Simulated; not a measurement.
# Pr2Bi4O8I2, r2SCAN: a self-consistent calculation at fixed positions

Program: an electronic-structure code (development build), plane waves with its own PAW datasets. The cell is a slab in vacuum. It was generated, and needn't be a real material.

## Input

Lengths are in Å, energies in eV and positions fractional. Keys for the starting density, mixing and convergence are left out.

```yaml
crystal:
  lattice:
    - [3.88029, 0.0, 0.0]
    - [-0.155298, 9.70286, 0.0]
    - [0.0, 0.0, 15.827778]
  atoms:
    - { symbol: Pr, position: [0.995184, 0.001322, 0.179747] }
    - { symbol: Pr, position: [0.993002, 0.003122, 0.424231] }
    - { symbol: Bi, position: [0.486098, 0.741474, 0.060387] }
    - { symbol: Bi, position: [0.500703, 0.740992, 0.302654] }
    - { symbol: Bi, position: [0.508225, 0.262845, 0.062061] }
    - { symbol: Bi, position: [0.500854, 0.264248, 0.298941] }
    - { symbol: O, position: [0.994542, 0.851867, 0.061472] }
    - { symbol: O, position: [0.004848, 0.857543, 0.301165] }
    - { symbol: O, position: [0.494234, 0.86065, 0.181676] }
    - { symbol: O, position: [0.510825, 0.851393, 0.423077] }
    - { symbol: O, position: [0.993735, 0.138372, 0.06264] }
    - { symbol: O, position: [0.998166, 0.144248, 0.300207] }
    - { symbol: O, position: [0.495591, 0.146678, 0.186464] }
    - { symbol: O, position: [0.497692, 0.139101, 0.427429] }
    - { symbol: I, position: [0.997886, 0.494896, 0.182424] }
    - { symbol: I, position: [0.98734, 0.502005, 0.424435] }
kpoints:
  mp_grid: { grid: [5, 2, 1], shift: [0.5, 0.5, 0.0] }
magnetization:
  spin_polarized: false
scf:
  occupations: { method: gaussian, width: 0.012 }
  lower_state_search: standard
hamiltonian:
  pseudopotentials: { kind: paw }
  xc: r2scan
basis:
  ecutwfc: 500
```

## Result

- Free energy: -83150.0466 eV per cell, -5196.8779 eV per atom (its zero depends on the PAW datasets)
- Energy extrapolated to zero smearing: -83150.0439 eV per cell
- Valence electrons: 168
- k-points at the start of the run: 5
- Spin: not polarised

Electrons near each atom are the smooth valence density's integral over a sphere (radii in Å: Pr 1.40, Bi 1.40, O 0.95, I 1.40). The spheres may overlap, only waves up to 11 Å⁻¹ are summed, and the values aren't ionic charges.

| Atom | Electrons |
|---|---|
| Pr 1 | 10.50 |
| Pr 2 | 10.37 |
| Bi 3 | 12.70 |
| Bi 4 | 12.72 |
| Bi 5 | 12.64 |
| Bi 6 | 12.71 |
| O 7 | 5.65 |
| O 8 | 5.73 |
| O 9 | 5.73 |
| O 10 | 5.63 |
| O 11 | 5.63 |
| O 12 | 5.73 |
| O 13 | 5.76 |
| O 14 | 5.62 |
| I 15 | 15.11 |
| I 16 | 15.09 |

Long-wave Fourier components of the smooth valence density, as the integral over the cell of the density times exp(-iG·r), in electrons:

| h k l | d, Å | Re | Im |
|---|---|---|---|
| 0 0 1 | 15.828 | 5.40 | -111 |
| 0 1 0 | 9.703 | 16.6 | -0.34 |
| 0 1 1 | 8.272 | 1.81 | -11.2 |
| 0 1 -1 | 8.272 | 3.25 | 10.6 |
| 0 0 2 | 7.914 | -5.98 | -1.56 |
| 0 1 2 | 6.133 | -1.69 | 0.81 |
| 0 1 -2 | 6.133 | 0.75 | 1.93 |
| 0 0 3 | 5.276 | 3.52 | -36.4 |
| 0 2 0 | 4.851 | -9.15 | 1.19 |
| 0 2 1 | 4.638 | -22.4 | 6.54 |
| 0 2 -1 | 4.638 | -25.0 | -3.58 |
| 0 1 3 | 4.635 | 5.54 | -1.64 |
| 0 1 -3 | 4.635 | 2.49 | 5.22 |
| 0 2 2 | 4.136 | 1.57 | 2.05 |

This state isn't known to be the ground state. Spin polarisation was switched off, and a magnetic state may lie much lower.
